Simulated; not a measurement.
# AuMg, a composed functional: a self-consistent calculation at fixed positions

Program: an electronic-structure code (development build), plane waves with its own PAW datasets. The cell is strained, with displaced atoms. It was generated, and needn't be a real material.

## Input

Lengths are in Å, energies in eV and positions fractional. Keys for the starting density, mixing and convergence are left out.

```yaml
crystal:
  lattice:
    - [3.216739, 0.04091, -0.021362]
    - [0.04091, 3.13859, -0.022977]
    - [-0.021362, -0.022977, 3.257561]
  atoms:
    - { symbol: Au, position: [0.006896, 0.983044, 0.005137] }
    - { symbol: Mg, position: [0.505173, 0.498771, 0.49744] }
kpoints:
  mp_grid: { grid: [4, 4, 4], shift: [0, 0, 0] }
magnetization:
  spin_polarized: false
scf:
  occupations: { method: cold, width: 0.1004 }
hamiltonian:
  pseudopotentials: { kind: paw }
  xc: { exchange: pbe, correlation: pbe, exx: { coeff: 0.351 } }
basis:
  ecutwfc: 420
```

## Result

The hybrid ran on the mesh above. Its free energy and density were then corrected to a 6×6×6 mesh, by adding the change that a PBE run showed between the two meshes.

- Free energy: -15075.0006 eV per cell, -7537.5003 eV per atom (its zero depends on the PAW datasets)
- Valence electrons: 29
- k-points at the start of the run: 36
- Spin: not polarised

Electrons near each atom are the smooth valence density's integral over a sphere (radii in Å: Au 1.40, Mg 1.40). The spheres may overlap, only waves up to 11 Å⁻¹ are summed, and the values aren't ionic charges.

| Atom | Electrons |
|---|---|
| Au 1 | 17.97 |
| Mg 2 | 9.20 |

Long-wave Fourier components of the smooth valence density, as its integral over the cell times exp(-iG·r), in electrons:

| h k l | d, Å | Re | Im |
|---|---|---|---|
| 0 0 1 | 3.257 | 5.19 | -0.53 |
| 1 0 0 | 3.216 | 5.12 | -0.30 |
| 0 1 0 | 3.138 | 4.88 | 1.25 |
| 1 0 -1 | 2.303 | 14.9 | -0.40 |
| 0 1 -1 | 2.276 | 14.7 | 1.13 |
| 1 1 0 | 2.275 | 14.7 | 0.39 |
| 1 0 1 | 2.274 | 14.7 | -0.75 |
| 0 1 1 | 2.244 | 14.5 | 0.77 |
| 1 -1 0 | 2.217 | 14.3 | -1.48 |
| 1 1 -1 | 1.882 | 0.74 | 0.83 |
| 1 1 1 | 1.848 | 0.62 | 0.24 |
| 1 -1 1 | 1.834 | 0.46 | -0.95 |
| 1 -1 -1 | 1.832 | 0.52 | -0.40 |
| 0 0 2 | 1.629 | 9.63 | -0.14 |

This state isn't known to be the ground state.
